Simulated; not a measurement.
# Hf4CuSi4, r2SCAN: a self-consistent calculation at fixed positions

Program: an electronic-structure code (development build), plane waves with its own PAW datasets. The cell is strained, with displaced atoms. It was generated, and needn't be a real material.

## Input

Lengths are in Å, energies in eV and positions fractional. Keys for the starting density, mixing and convergence are left out.

```yaml
crystal:
  lattice:
    - [-0.082224, 3.708662, -0.042372]
    - [4.925393, -1.960619, 0.135879]
    - [-2.148343, 1.98793, -8.172815]
  atoms:
    - { symbol: Hf, position: [0.152598, 0.917885, 0.604548] }
    - { symbol: Hf, position: [0.970661, 0.147148, 0.355988] }
    - { symbol: Hf, position: [0.691204, 0.363427, 0.858154] }
    - { symbol: Hf, position: [0.226796, 0.66568, 0.144831] }
    - { symbol: Cu, position: [0.966836, 0.970984, 0.998491] }
    - { symbol: Si, position: [0.406442, 0.439036, 0.573477] }
    - { symbol: Si, position: [0.590599, 0.620273, 0.429414] }
    - { symbol: Si, position: [0.475218, 0.818639, 0.865398] }
    - { symbol: Si, position: [0.55058, 0.196498, 0.171776] }
kpoints:
  mp_grid: { grid: [5, 4, 3], shift: [0.0, 0.5, 0.5] }
magnetization:
  spin_polarized: false
scf:
  occupations: { method: fermi_dirac, width: 0.0313 }
  lower_state_search: "off"
hamiltonian:
  pseudopotentials: { kind: paw }
  xc: r2scan
basis:
  ecutwfc: 500
```

## Result

- Free energy: -72117.9028 eV per cell, -8013.1003 eV per atom (its zero depends on the PAW datasets)
- Energy extrapolated to zero smearing: -72117.8963 eV per cell
- Valence electrons: 139
- k-points at the start of the run: 30
- Spin: not polarised

Electrons near each atom are the smooth valence density's integral over a sphere (radii in Å: Hf 1.40, Cu 1.40, Si 1.40). The spheres may overlap, only waves up to 11 Å⁻¹ are summed, and the values aren't ionic charges.

| Atom | Electrons |
|---|---|
| Hf 1 | 24.11 |
| Hf 2 | 24.39 |
| Hf 3 | 23.93 |
| Hf 4 | 24.11 |
| Cu 5 | 19.27 |
| Si 6 | 4.39 |
| Si 7 | 4.48 |
| Si 8 | 3.92 |
| Si 9 | 4.04 |

Long-wave Fourier components of the smooth valence density, as its integral over the cell times exp(-iG·r), in electrons:

| h k l | d, Å | Re | Im |
|---|---|---|---|
| 0 0 1 | 8.098 | 11.9 | -4.83 |
| 0 1 0 | 4.698 | 21.2 | -0.57 |
| 0 1 -1 | 4.650 | -22.1 | 7.36 |
| 0 0 2 | 4.049 | 8.53 | 0.87 |
| 0 1 1 | 3.655 | -11.2 | 4.72 |
| 0 1 -2 | 3.588 | -30.7 | 16.0 |
| 1 -1 1 | 3.501 | 30.0 | 0.18 |
| 1 0 0 | 3.386 | 34.7 | -9.68 |
| 1 -1 0 | 3.331 | 0.75 | -10.2 |
| 1 0 1 | 3.280 | -21.3 | -2.16 |
| 1 -1 2 | 3.108 | 8.62 | 8.74 |
| 1 0 -1 | 2.989 | 8.06 | 26.0 |
| 1 0 2 | 2.782 | -34.6 | -1.93 |
| 1 -1 -1 | 2.782 | -44.9 | -2.75 |

This state isn't known to be the ground state.
